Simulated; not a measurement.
# Ce4Cl2N6C2, PBE: a self-consistent calculation at fixed positions

Program: an electronic-structure code (development build), plane waves with its own PAW datasets. The cell is disordered. It was generated, and needn't be a real material.

## Input

Lengths are in Å, energies in eV and positions fractional. Keys for the starting density, mixing and convergence are left out.

```yaml
crystal:
  lattice:
    - [5.262279, 0.177669, 1.210934]
    - [0.108196, 7.663291, -1.518479]
    - [0.052769, 0.685338, 6.508998]
  atoms:
    - { symbol: Ce, position: [0.884216, 0.654056, 0.73599] }
    - { symbol: Ce, position: [0.43295, 0.336525, 0.616482] }
    - { symbol: Ce, position: [0.945509, 0.277282, 0.134829] }
    - { symbol: Ce, position: [0.277351, 0.795694, 0.247111] }
    - { symbol: Cl, position: [0.726424, 0.858513, 0.42197] }
    - { symbol: Cl, position: [0.498581, 0.455911, 0.047121] }
    - { symbol: "N", position: [0.848277, 0.630774, 0.165472] }
    - { symbol: "N", position: [0.542784, 0.147605, 0.934007] }
    - { symbol: "N", position: [0.365383, 0.703328, 0.798972] }
    - { symbol: "N", position: [0.951535, 0.260012, 0.556748] }
    - { symbol: "N", position: [0.099274, 0.978048, 0.640982] }
    - { symbol: "N", position: [0.436688, 0.927321, 0.698762] }
    - { symbol: C, position: [0.128613, 0.955017, 0.927877] }
    - { symbol: C, position: [0.75319, 0.062403, 0.657531] }
kpoints:
  mp_grid: { grid: [4, 3, 3], shift: [0.0, 0.5, 0.5] }
magnetization:
  spin_polarized: false
scf:
  occupations: { method: fermi_dirac }
  lower_state_search: "off"
hamiltonian:
  pseudopotentials: { kind: paw }
  xc: pbe
basis:
  ecutwfc: 420
```

## Result

- Free energy: -31253.3659 eV per cell, -2232.3833 eV per atom (its zero depends on the PAW datasets)
- Energy extrapolated to zero smearing: -31252.8126 eV per cell
- Valence electrons: 100
- k-points at the start of the run: 19
- Spin: not polarised

Electrons near each atom are the smooth valence density's integral over a sphere (radii in Å: Ce 1.40, Cl 1.28, N 1.02, C 1.06). The spheres may overlap, only waves up to 11 Å⁻¹ are summed, and the values aren't ionic charges.

| Atom | Electrons |
|---|---|
| Ce 1 | 9.21 |
| Ce 2 | 9.23 |
| Ce 3 | 9.19 |
| Ce 4 | 9.19 |
| Cl 5 | 6.31 |
| Cl 6 | 6.24 |
| N 7 | 4.45 |
| N 8 | 4.39 |
| N 9 | 4.46 |
| N 10 | 4.47 |
| N 11 | 4.46 |
| N 12 | 4.45 |
| C 13 | 3.24 |
| C 14 | 3.30 |

Long-wave Fourier components of the smooth valence density, as its integral over the cell times exp(-iG·r), in electrons:

| h k l | d, Å | Re | Im |
|---|---|---|---|
| 0 1 0 | 7.779 | 1.79 | 4.46 |
| 0 0 1 | 6.335 | -0.26 | 11.0 |
| 1 0 0 | 5.251 | 0.41 | 1.67 |
| 0 1 -1 | 5.154 | -8.97 | -5.79 |
| 0 1 1 | 4.702 | -5.72 | 3.47 |
| 1 0 1 | 4.611 | -0.27 | -8.56 |
| 1 1 0 | 4.402 | 6.12 | -3.78 |
| 1 -1 0 | 4.304 | -2.62 | -5.26 |
| 1 -1 1 | 4.051 | 2.32 | -1.41 |
| 0 2 0 | 3.889 | -12.2 | 6.31 |
| 1 1 1 | 3.887 | -2.76 | -6.87 |
| 1 0 -1 | 3.643 | -3.75 | 3.70 |
| 0 2 -1 | 3.462 | -4.15 | -16.3 |
| 1 1 -1 | 3.393 | 11.5 | -1.21 |

This state isn't known to be the ground state.
